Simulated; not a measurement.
# Ni2Ga4Ho2, PBE: a self-consistent calculation at fixed positions

Program: an electronic-structure code (development build), plane waves with its own PAW datasets. The cell is a known structure type with other elements put in, then strained and with its atoms displaced. It was generated, and needn't be a real material.

## Input

Lengths are in Å, energies in eV and positions fractional. Keys for the starting density, mixing and convergence are left out.

```yaml
crystal:
  lattice:
    - [3.98164, 0.008764, -0.123868]
    - [1.972459, -8.873658, 0.27232]
    - [0.122125, 0.157307, -3.765025]
  atoms:
    - { symbol: Ni, position: [0.456903, 0.151606, 0.521773] }
    - { symbol: Ni, position: [0.587719, 0.831918, 0.509754] }
    - { symbol: Ga, position: [0.979197, 0.981581, 0.499928] }
    - { symbol: Ho, position: [0.155382, 0.723685, 0.018048] }
    - { symbol: Ho, position: [0.924776, 0.272458, 0.04844] }
    - { symbol: Ga, position: [0.271432, 0.422556, 0.474093] }
    - { symbol: Ga, position: [0.666978, 0.583933, 0.527723] }
    - { symbol: Ga, position: [0.53474, 0.997219, 0.00603] }
kpoints:
  mp_grid: { grid: [5, 2, 5], shift: [0.0, 0.0, 0.5] }
magnetization:
  spin_polarized: false
scf:
  occupations: { method: fermi_dirac }
  lower_state_search: "off"
hamiltonian:
  pseudopotentials: { kind: paw }
  xc: pbe
basis:
  ecutwfc: 420
```

## Result

- Free energy: -49448.4511 eV per cell, -6181.0564 eV per atom (its zero depends on the PAW datasets)
- Energy extrapolated to zero smearing: -49447.7653 eV per cell
- Valence electrons: 130
- k-points at the start of the run: 26
- Spin: not polarised

Electrons near each atom are the smooth valence density's integral over a sphere (radii in Å: Ni 1.38, Ga 1.40, Ho 1.40). The spheres may overlap, only waves up to 11 Å⁻¹ are summed, and the values aren't ionic charges.

| Atom | Electrons |
|---|---|
| Ni 1 | 17.94 |
| Ni 2 | 18.14 |
| Ga 3 | 12.51 |
| Ho 4 | 19.10 |
| Ho 5 | 19.07 |
| Ga 6 | 12.32 |
| Ga 7 | 12.41 |
| Ga 8 | 12.55 |

Long-wave Fourier components of the smooth valence density, as its integral over the cell times exp(-iG·r), in electrons:

| h k l | d, Å | Re | Im |
|---|---|---|---|
| 0 1 0 | 8.856 | 15.6 | 2.98 |
| 0 2 0 | 4.428 | -12.6 | 0.24 |
| 1 0 0 | 3.879 | -11.0 | 0.25 |
| 1 1 0 | 3.879 | -12.1 | 2.10 |
| 0 0 1 | 3.751 | -19.6 | -3.75 |
| 0 1 -1 | 3.556 | 0.62 | -3.76 |
| 0 1 1 | 3.360 | -6.42 | 0.39 |
| 1 -1 0 | 3.298 | -11.6 | 12.1 |
| 1 2 0 | 3.297 | -13.4 | 13.0 |
| 0 2 -1 | 2.981 | -27.1 | -4.97 |
| 0 3 0 | 2.952 | 1.84 | -0.18 |
| 1 0 1 | 2.810 | 28.1 | -13.6 |
| 1 1 1 | 2.758 | 20.2 | -8.06 |
| 0 2 1 | 2.756 | -17.4 | 2.67 |

This state isn't known to be the ground state.
